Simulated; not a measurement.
# B2ErCo2, PBE: a self-consistent calculation at fixed positions

Program: an electronic-structure code (development build), plane waves with its own PAW datasets. The cell matches entry 1510992 of the Crystallography Open Database, at 1.043 times its volume per atom.

## Input

Lengths are in Å, energies in eV and positions fractional. Keys for the starting density, mixing and convergence are left out.

```yaml
crystal:
  lattice:
    - [0.0, 3.595049, 0.0]
    - [3.595049, 0.0, 0.0]
    - [1.797524, 1.797524, -4.645168]
  atoms:
    - { symbol: B, position: [0.375, 0.375, 0.25] }
    - { symbol: B, position: [0.625, 0.625, 0.75] }
    - { symbol: Er, position: [0.0, 0.0, 0.0] }
    - { symbol: Co, position: [0.75, 0.25, 0.5] }
    - { symbol: Co, position: [0.25, 0.75, 0.5] }
kpoints:
  mp_grid: { grid: [5, 5, 4], shift: [0.5, 0.5, 0.0] }
magnetization:
  spin_polarized: false
scf:
  occupations: { method: fermi_dirac }
  lower_state_search: "off"
hamiltonian:
  pseudopotentials: { kind: paw }
  xc: pbe
basis:
  ecutwfc: 420
```

## Result

- Free energy: -22652.2179 eV per cell, -4530.4436 eV per atom (its zero depends on the PAW datasets)
- Energy extrapolated to zero smearing: -22651.9122 eV per cell
- Valence electrons: 62
- k-points at the start of the run: 33
- Spin: not polarised

Electrons near each atom are the smooth valence density's integral over a sphere (radii in Å: B 1.15, Er 1.40, Co 1.39). The spheres may overlap, only waves up to 11 Å⁻¹ are summed, and the values aren't ionic charges.

| Atom | Electrons |
|---|---|
| B 1 | 2.77 |
| B 2 | 2.77 |
| Er 3 | 20.08 |
| Co 4 | 17.17 |
| Co 5 | 17.17 |

Long-wave Fourier components of the smooth valence density, as its integral over the cell times exp(-iG·r), in electrons:

| h k l | d, Å | Re | Im |
|---|---|---|---|
| 0 0 1 | 4.645 | -11.7 | 0.00 |
| 0 1 0 | 3.353 | 13.3 | 0.00 |
| 0 1 1 | 3.353 | 13.3 | 0.00 |
| 1 0 0 | 3.353 | 13.3 | 0.00 |
| 1 0 1 | 3.353 | 13.3 | 0.00 |
| 1 1 1 | 2.542 | -8.03 | 0.00 |
| 1 -1 0 | 2.542 | -8.03 | 0.00 |
| 0 1 -1 | 2.346 | 13.2 | 0.00 |
| 1 0 -1 | 2.346 | 13.2 | 0.00 |
| 0 1 2 | 2.346 | 13.2 | 0.00 |
| 1 0 2 | 2.346 | 13.2 | 0.00 |
| 0 0 2 | 2.323 | 31.7 | 0.00 |
| 1 1 0 | 2.230 | 32.3 | 0.00 |
| 1 1 2 | 2.230 | 32.3 | 0.00 |

This state isn't known to be the ground state.
